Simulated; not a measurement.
# Li3GdBi2, a composed functional: a self-consistent calculation at fixed positions

Program: an electronic-structure code (development build), plane waves with its own PAW datasets. The cell is strained, with displaced atoms. It was generated, and needn't be a real material.

## Input

Lengths are in Å, energies in eV and positions fractional. Keys for the starting density, mixing and convergence are left out.

```yaml
crystal:
  lattice:
    - [4.570844, 0.04694, 0.023176]
    - [-2.244771, 4.087311, 0.045924]
    - [0.036769, 0.105361, 7.527088]
  atoms:
    - { symbol: Li, position: [0.376116, 0.628309, 0.661035] }
    - { symbol: Li, position: [0.611402, 0.292883, 0.353316] }
    - { symbol: Li, position: [0.945556, 0.014956, 0.509529] }
    - { symbol: Gd, position: [0.016204, 0.992399, 0.011338], spin: 7.0 }
    - { symbol: Bi, position: [0.272425, 0.683239, 0.222586] }
    - { symbol: Bi, position: [0.647935, 0.340817, 0.77706] }
kpoints:
  mp_grid: { grid: [3, 3, 1], shift: [0, 0, 0] }
magnetization:
  spin_polarized: true
scf:
  occupations: { method: fermi_dirac }
hamiltonian:
  pseudopotentials: { kind: paw }
  xc:
    exchange: hjs_pbesol
    correlation: pbesol
    exx: { coeff: 0.277, omega: 0.221 }
basis:
  ecutwfc: 420
```

## Result

The hybrid ran on the mesh above. Its free energy and density were then corrected to a 5×5×3 mesh, by adding the change that a PBEsol run showed between the two meshes.

- Free energy: -34456.0848 eV per cell, -5742.6808 eV per atom (its zero depends on the PAW datasets)
- Valence electrons: 57
- k-points at the start of the run: 5
- Spin: collinear
- Total spin moment of the cell: about 7.0 μB

Electrons near each atom are the smooth valence density's integral over a sphere (radii in Å: Li 1.40, Gd 1.40, Bi 1.40). The spheres may overlap, only waves up to 11 Å⁻¹ are summed, and the values aren't ionic charges. The spin moments are the program's own, from other spheres that don't overlap.

| Atom | Electrons | Spin moment, μB |
|---|---|---|
| Li 1 | 2.82 | -0.01 |
| Li 2 | 2.66 | -0.01 |
| Li 3 | 2.44 | 0.00 |
| Gd 4 | 15.65 | 7.03 |
| Bi 5 | 13.11 | -0.03 |
| Bi 6 | 13.08 | -0.01 |

Long-wave Fourier components of the smooth valence density, as its integral over the cell times exp(-iG·r), in electrons:

| h k l | d, Å | Re | Im |
|---|---|---|---|
| 0 0 1 | 7.525 | 14.9 | -0.82 |
| 0 1 0 | 4.109 | 2.91 | 0.64 |
| 1 0 0 | 4.028 | 3.80 | -2.68 |
| 1 -1 0 | 3.961 | 1.17 | -4.99 |
| 0 0 2 | 3.762 | -5.98 | -1.89 |
| 0 1 1 | 3.649 | 23.4 | -1.46 |
| 1 0 1 | 3.584 | -4.20 | -7.24 |
| 0 1 -1 | 3.565 | -4.24 | 4.02 |
| 1 0 -1 | 3.519 | 24.6 | 2.70 |
| 1 -1 -1 | 3.512 | -1.77 | -7.65 |
| 1 -1 1 | 3.497 | 18.3 | 1.34 |
| 0 1 2 | 2.814 | 25.8 | -1.55 |
| 1 0 2 | 2.780 | 10.4 | -1.74 |
| 0 1 -2 | 2.737 | 11.0 | 0.94 |

This state isn't known to be the ground state.
